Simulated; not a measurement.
# As4Cr2, PBE with spin-orbit coupling: a self-consistent calculation at fixed positions

Program: an electronic-structure code (development build), plane waves with its own PAW datasets. The cell is a known structure type with other elements put in, at an estimated volume. It was generated, and needn't be a real material.

## Input

Lengths are in Å, energies in eV and positions fractional. Keys for the starting density, mixing and convergence are left out.

```yaml
crystal:
  lattice:
    - [3.642563, 0.0, 0.0]
    - [0.0, 3.642563, 0.0]
    - [0.0, 0.0, 7.460461]
  atoms:
    - { symbol: As, position: [0.0, 0.5, 0.33] }
    - { symbol: As, position: [0.5, 0.0, 0.67] }
    - { symbol: As, position: [0.0, 0.0, 0.0] }
    - { symbol: As, position: [0.5, 0.5, 0.0] }
    - { symbol: Cr, position: [0.0, 0.5, 0.735], spin: 3, spin_axis: [1.0, 0.0, 0.0] }
    - { symbol: Cr, position: [0.5, 0.0, 0.265], spin: 3, spin_axis: [1.0, 0.0, 0.0] }
kpoints:
  mp_grid: { grid: [5, 5, 3], shift: [0.0, 0.0, 0.0] }
magnetization:
  noncollinear: true
  spin_orbit: true
scf:
  occupations: { method: fermi_dirac, width: 0.0109 }
hamiltonian:
  pseudopotentials: { kind: paw_fr }
  xc: pbe
basis:
  ecutwfc: 420
```

## Result

- Free energy: -26178.9897 eV per cell, -4363.1649 eV per atom (its zero depends on the PAW datasets)
- Energy extrapolated to zero smearing: -26178.9882 eV per cell
- Valence electrons: 88
- k-points at the start of the run: 18
- Spin: spinor wavefunctions
- Total spin moment of the cell: about (5.3, 0.0, 0.0) μB

Electrons near each atom are the smooth valence density's integral over a sphere (radii in Å: As 1.40, Cr 1.40). The spheres may overlap, only waves up to 11 Å⁻¹ are summed, and the values aren't ionic charges. The spin moments are the program's own, under a smooth weight round each atom that overlaps its neighbours', so an atom can show some of a neighbour's spin and they needn't add up to the total.

| Atom | Electrons | Spin moment (x, y, z), μB |
|---|---|---|
| As 1 | 14.06 | -0.06, 0.00, 0.00 |
| As 2 | 14.06 | -0.06, 0.00, 0.00 |
| As 3 | 14.34 | -0.05, 0.00, 0.00 |
| As 4 | 14.34 | -0.05, 0.00, 0.00 |
| Cr 5 | 13.32 | 2.50, 0.00, 0.00 |
| Cr 6 | 13.32 | 2.50, 0.00, 0.00 |

Long-wave Fourier components of the smooth valence density, as its integral over the cell times exp(-iG·r), in electrons:

| h k l | d, Å | Re | Im |
|---|---|---|---|
| 0 0 1 | 7.460 | 11.9 | 0.00 |
| 0 0 2 | 3.730 | -10.4 | 0.00 |
| 0 1 1 | 3.273 | 0.00 | -1.17 |
| 0 1 -1 | 3.273 | 0.00 | 1.17 |
| 1 0 1 | 3.273 | 0.00 | 1.17 |
| 1 0 -1 | 3.273 | 0.00 | -1.17 |
| 0 1 2 | 2.606 | 0.00 | -12.3 |
| 0 1 -2 | 2.606 | 0.00 | 12.3 |
| 1 0 2 | 2.606 | 0.00 | 12.3 |
| 1 0 -2 | 2.606 | 0.00 | -12.3 |
| 1 1 0 | 2.576 | -16.6 | 0.00 |
| 1 -1 0 | 2.576 | -16.6 | 0.00 |
| 0 0 3 | 2.487 | 39.4 | 0.00 |
| 1 1 1 | 2.435 | 26.9 | 0.00 |

This state isn't known to be the ground state.
